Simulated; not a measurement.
# F6NaYCs2, a composed functional: a self-consistent calculation at fixed positions

Program: an electronic-structure code (development build), plane waves with its own PAW datasets. The cell is a known structure type with other elements put in, then strained and with its atoms displaced. It was generated, and needn't be a real material.

## Input

Lengths are in Å, energies in eV and positions fractional. Keys for the starting density, mixing and convergence are left out.

```yaml
crystal:
  lattice:
    - [0.263865, 4.752614, 4.713876]
    - [4.655703, 0.220918, 4.756824]
    - [4.70075, 4.840609, 0.17587]
  atoms:
    - { symbol: F, position: [0.790146, 0.230259, 0.208808] }
    - { symbol: F, position: [0.233121, 0.779523, 0.243124] }
    - { symbol: F, position: [0.274014, 0.736753, 0.768843] }
    - { symbol: F, position: [0.783824, 0.199169, 0.722759] }
    - { symbol: F, position: [0.231945, 0.261705, 0.781296] }
    - { symbol: F, position: [0.781019, 0.763463, 0.210846] }
    - { symbol: Na, position: [0.483387, 0.539641, 0.498574] }
    - { symbol: "Y", position: [0.021883, 0.988169, 0.956434] }
    - { symbol: Cs, position: [0.223568, 0.24495, 0.26301] }
    - { symbol: Cs, position: [0.766086, 0.744265, 0.763822] }
kpoints:
  mp_grid: { grid: [4, 4, 4], shift: [0.5, 0.5, 0.0] }
magnetization:
  spin_polarized: false
scf:
  occupations: { method: cold, width: 0.0733 }
  lower_state_search: "off"
hamiltonian:
  pseudopotentials: { kind: paw }
  xc: { exchange: r2scan, correlation: pbesol }
basis:
  ecutwfc: 500
```

## Result

- Free energy: -21634.4377 eV per cell, -2163.4438 eV per atom (its zero depends on the PAW datasets)
- Energy extrapolated to zero smearing: -21634.4377 eV per cell
- Valence electrons: 80
- k-points at the start of the run: 32
- Spin: not polarised

Electrons near each atom are the smooth valence density's integral over a sphere (radii in Å: F 0.96, Na 1.40, Y 1.40, Cs 1.40). The spheres may overlap, only waves up to 11 Å⁻¹ are summed, and the values aren't ionic charges.

| Atom | Electrons |
|---|---|
| F 1 | 6.74 |
| F 2 | 6.73 |
| F 3 | 6.81 |
| F 4 | 6.75 |
| F 5 | 6.73 |
| F 6 | 6.76 |
| Na 7 | 8.29 |
| Y 8 | 8.99 |
| Cs 9 | 6.70 |
| Cs 10 | 6.70 |

Long-wave Fourier components of the smooth valence density, as its integral over the cell times exp(-iG·r), in electrons:

| h k l | d, Å | Re | Im |
|---|---|---|---|
| 1 1 1 | 5.596 | -2.32 | 2.39 |
| 0 0 1 | 5.320 | 4.50 | 2.15 |
| 0 1 0 | 5.253 | 4.01 | 2.68 |
| 1 0 0 | 5.182 | 6.47 | -2.14 |
| 1 0 1 | 4.677 | 17.0 | -0.16 |
| 1 1 0 | 4.642 | 17.4 | -1.81 |
| 0 1 1 | 4.535 | 15.9 | 0.47 |
| 1 1 2 | 3.369 | 8.33 | -2.81 |
| 2 1 1 | 3.339 | 7.79 | -1.54 |
| 1 2 1 | 3.322 | 6.62 | 2.32 |
| 0 1 -1 | 3.253 | 7.92 | -0.04 |
| 1 0 -1 | 3.172 | 8.11 | 1.11 |
| 1 -1 0 | 3.154 | 8.35 | 6.32 |
| 2 1 2 | 2.898 | 2.06 | 1.53 |

This state isn't known to be the ground state.
